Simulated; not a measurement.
# Br6Cr2Cs2, r2SCAN: a self-consistent calculation at fixed positions

Program: an electronic-structure code (development build), plane waves with its own PAW datasets. The cell is a crystal's, with a point defect. It was generated, and needn't be a real material.

## Input

Lengths are in Å, energies in eV and positions fractional. Keys for the starting density, mixing and convergence are left out.

```yaml
crystal:
  lattice:
    - [3.833607, 6.622136, -0.006371]
    - [-3.869254, 6.642717, 0.024319]
    - [-0.026314, 0.008885, 6.60546]
  atoms:
    - { symbol: Br, position: [0.15456, 0.677025, 0.270753] }
    - { symbol: Br, position: [0.322114, 0.833031, 0.773565] }
    - { symbol: Br, position: [0.160115, 0.160886, 0.271491] }
    - { symbol: Cr, position: [0.829813, 0.326663, 0.776105] }
    - { symbol: Br, position: [0.68589, 0.149624, 0.272092] }
    - { symbol: Br, position: [0.849664, 0.834779, 0.775523] }
    - { symbol: Cr, position: [0.003395, 0.999742, 0.988096] }
    - { symbol: Br, position: [0.002874, 0.992572, 0.49676] }
    - { symbol: Cs, position: [0.334953, 0.335517, 0.752014] }
    - { symbol: Cs, position: [0.668191, 0.661945, 0.24949] }
kpoints:
  mp_grid: { grid: [3, 3, 3], shift: [0.5, 0.5, 0.5] }
magnetization:
  spin_polarized: false
scf:
  occupations: { method: fermi_dirac }
  lower_state_search: "off"
hamiltonian:
  pseudopotentials: { kind: paw }
  xc: r2scan
basis:
  ecutwfc: 500
```

## Result

- Free energy: -34893.1374 eV per cell, -3489.3137 eV per atom (its zero depends on the PAW datasets)
- Energy extrapolated to zero smearing: -34892.9606 eV per cell
- Valence electrons: 88
- k-points at the start of the run: 14
- Spin: not polarised

Electrons near each atom are the smooth valence density's integral over a sphere (radii in Å: Br 1.40, Cr 1.40, Cs 1.40). The spheres may overlap, only waves up to 11 Å⁻¹ are summed, and the values aren't ionic charges.

| Atom | Electrons |
|---|---|
| Br 1 | 6.12 |
| Br 2 | 6.10 |
| Br 3 | 6.08 |
| Cr 4 | 12.76 |
| Br 5 | 6.08 |
| Br 6 | 6.11 |
| Cr 7 | 12.93 |
| Br 8 | 6.16 |
| Cs 9 | 6.67 |
| Cs 10 | 6.67 |

Long-wave Fourier components of the smooth valence density, as its integral over the cell times exp(-iG·r), in electrons:

| h k l | d, Å | Re | Im |
|---|---|---|---|
| 0 1 0 | 6.676 | 15.5 | -5.30 |
| 1 0 0 | 6.646 | 22.7 | 5.66 |
| 1 1 0 | 6.632 | 23.1 | -5.04 |
| 0 0 1 | 6.605 | 8.54 | 7.32 |
| 0 1 1 | 4.715 | 13.4 | -2.75 |
| 1 0 -1 | 4.698 | 11.0 | -1.56 |
| 1 1 1 | 4.686 | 11.0 | 2.86 |
| 0 1 -1 | 4.676 | -1.22 | 2.42 |
| 1 1 -1 | 4.674 | 3.88 | -7.53 |
| 1 0 1 | 4.672 | 3.50 | 5.44 |
| 1 -1 0 | 3.851 | 8.70 | -0.34 |
| 1 2 0 | 3.844 | 8.60 | -0.43 |
| 2 1 0 | 3.826 | 21.8 | 1.12 |
| 1 -1 -1 | 3.339 | 5.15 | 5.83 |

This state isn't known to be the ground state.
